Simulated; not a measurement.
# Hg2Sb2S4Br2, a composed functional: a self-consistent calculation at fixed positions

Program: an electronic-structure code (development build), plane waves with its own PAW datasets. The cell is a known structure type with other elements put in, then strained and with its atoms displaced. It was generated, and needn't be a real material.

## Input

Lengths are in Å, energies in eV and positions fractional. Keys for the starting density, mixing and convergence are left out.

```yaml
crystal:
  lattice:
    - [0.054147, 3.881289, -0.083479]
    - [6.423541, -1.851576, 0.090072]
    - [0.097224, 0.210102, -9.887905]
  atoms:
    - { symbol: Hg, position: [0.993526, 0.004998, 0.501394] }
    - { symbol: Sb, position: [0.311714, 0.587309, 0.820115] }
    - { symbol: Sb, position: [0.713594, 0.415147, 0.187163] }
    - { symbol: S, position: [0.923714, 0.848428, 0.76261] }
    - { symbol: S, position: [0.075797, 0.15041, 0.242042] }
    - { symbol: Br, position: [0.380465, 0.717225, 0.431573] }
    - { symbol: Br, position: [0.626227, 0.263518, 0.573955] }
    - { symbol: S, position: [0.357576, 0.725561, 0.049479] }
    - { symbol: S, position: [0.651938, 0.27852, 0.954806] }
    - { symbol: Hg, position: [0.005404, 0.997095, 0.00476] }
kpoints:
  mp_grid: { grid: [5, 3, 2], shift: [0.5, 0.0, 0.5] }
magnetization:
  spin_polarized: false
scf:
  occupations: { method: gaussian, width: 0.273 }
  lower_state_search: "off"
hamiltonian:
  pseudopotentials: { kind: paw }
  xc:
    exchange: { pbe: { weight: 1.0, kappa: 0.673, mu: 0.1144 } }
    correlation: { pbe: { weight: 1.0, beta: 0.0456 } }
basis:
  ecutwfc: 420
```

## Result

- Free energy: -49094.0439 eV per cell, -4909.4044 eV per atom (its zero depends on the PAW datasets)
- Energy extrapolated to zero smearing: -49094.0439 eV per cell
- Valence electrons: 108
- k-points at the start of the run: 15
- Spin: not polarised

Electrons near each atom are the smooth valence density's integral over a sphere (radii in Å: Hg 1.40, Sb 1.40, S 1.32, Br 1.40). The spheres may overlap, only waves up to 11 Å⁻¹ are summed, and the values aren't ionic charges.

| Atom | Electrons |
|---|---|
| Hg 1 | 18.53 |
| Sb 2 | 12.95 |
| Sb 3 | 12.92 |
| S 4 | 5.25 |
| S 5 | 5.26 |
| Br 6 | 6.02 |
| Br 7 | 6.07 |
| S 8 | 5.31 |
| S 9 | 5.28 |
| Hg 10 | 18.63 |

Long-wave Fourier components of the smooth valence density, as its integral over the cell times exp(-iG·r), in electrons:

| h k l | d, Å | Re | Im |
|---|---|---|---|
| 0 0 1 | 9.882 | 11.1 | -0.61 |
| 0 1 0 | 6.449 | 15.9 | -0.10 |
| 0 1 1 | 5.404 | -19.9 | 1.37 |
| 0 1 -1 | 5.397 | 3.50 | 1.11 |
| 0 0 2 | 4.941 | 22.1 | -0.69 |
| 0 1 2 | 3.925 | 24.7 | -1.75 |
| 0 1 -2 | 3.919 | 47.0 | 2.08 |
| 1 0 0 | 3.742 | 19.2 | 0.85 |
| 1 -1 0 | 3.686 | 20.9 | 1.07 |
| 1 0 1 | 3.549 | 9.34 | -2.68 |
| 1 -1 1 | 3.500 | -12.4 | -0.81 |
| 1 0 -1 | 3.452 | -11.4 | 0.41 |
| 1 -1 -1 | 3.409 | 8.74 | -2.25 |
| 0 0 3 | 3.294 | -16.7 | 0.34 |

This state isn't known to be the ground state.
